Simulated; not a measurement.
# Si4Au4Cd4, r2SCAN: a self-consistent calculation at fixed positions

Program: an electronic-structure code (development build), plane waves with its own PAW datasets. The cell is disordered. It was generated, and needn't be a real material.

## Input

Lengths are in Å, energies in eV and positions fractional. Keys for the starting density, mixing and convergence are left out.

```yaml
crystal:
  lattice:
    - [6.67454, 0.524321, -0.04594]
    - [-0.981312, 6.397797, -0.448319]
    - [-0.371945, -2.172694, 6.869526]
  atoms:
    - { symbol: Si, position: [0.617205, 0.567489, 0.308404] }
    - { symbol: Si, position: [0.789726, 0.361632, 0.945246] }
    - { symbol: Si, position: [0.975925, 0.006358, 0.237646] }
    - { symbol: Si, position: [0.626997, 0.097743, 0.110072] }
    - { symbol: Au, position: [0.47102, 0.614613, 0.92717] }
    - { symbol: Au, position: [0.873487, 0.751773, 0.837078] }
    - { symbol: Au, position: [0.202878, 0.290193, 0.592106] }
    - { symbol: Au, position: [0.382398, 0.91158, 0.321282] }
    - { symbol: Cd, position: [0.749387, 0.290577, 0.528186] }
    - { symbol: Cd, position: [0.23183, 0.344054, 0.189199] }
    - { symbol: Cd, position: [0.016603, 0.713235, 0.443915] }
    - { symbol: Cd, position: [0.29588, 0.974995, 0.809829] }
kpoints:
  mp_grid: { grid: [3, 3, 3], shift: [0.0, 0.0, 0.5] }
magnetization:
  spin_polarized: false
scf:
  occupations: { method: fermi_dirac, width: 0.0144 }
  lower_state_search: "off"
hamiltonian:
  pseudopotentials: { kind: paw }
  xc: r2scan
basis:
  ecutwfc: 500
```

## Result

- Free energy: -88277.6973 eV per cell, -7356.4748 eV per atom (its zero depends on the PAW datasets)
- Energy extrapolated to zero smearing: -88277.6955 eV per cell
- Valence electrons: 172
- k-points at the start of the run: 14
- Spin: not polarised

Electrons near each atom are the smooth valence density's integral over a sphere (radii in Å: Si 1.40, Au 1.40, Cd 1.40). The spheres may overlap, only waves up to 11 Å⁻¹ are summed, and the values aren't ionic charges.

| Atom | Electrons |
|---|---|
| Si 1 | 2.94 |
| Si 2 | 2.84 |
| Si 3 | 3.00 |
| Si 4 | 3.04 |
| Au 5 | 17.72 |
| Au 6 | 17.72 |
| Au 7 | 17.71 |
| Au 8 | 17.74 |
| Cd 9 | 18.64 |
| Cd 10 | 18.66 |
| Cd 11 | 18.67 |
| Cd 12 | 18.61 |

Long-wave Fourier components of the smooth valence density, as its integral over the cell times exp(-iG·r), in electrons:

| h k l | d, Å | Re | Im |
|---|---|---|---|
| 0 0 1 | 6.700 | -14.6 | 6.29 |
| 1 0 0 | 6.633 | 1.84 | -30.3 |
| 0 1 0 | 6.029 | -2.54 | 5.67 |
| 0 1 -1 | 5.607 | 7.29 | 17.2 |
| 1 0 -1 | 5.011 | -12.2 | -7.85 |
| 1 -1 0 | 4.726 | 2.78 | -18.5 |
| 1 0 1 | 4.463 | -34.0 | -0.22 |
| 1 -1 1 | 4.293 | 44.0 | 27.7 |
| 1 1 -1 | 4.271 | -8.83 | -12.9 |
| 1 1 0 | 4.237 | -15.6 | -9.78 |
| 0 1 1 | 3.841 | -9.22 | 22.1 |
| 1 -1 -1 | 3.539 | 11.6 | 4.76 |
| 0 1 -2 | 3.521 | 34.6 | -22.9 |
| 0 0 2 | 3.350 | 1.52 | 24.2 |

This state isn't known to be the ground state.
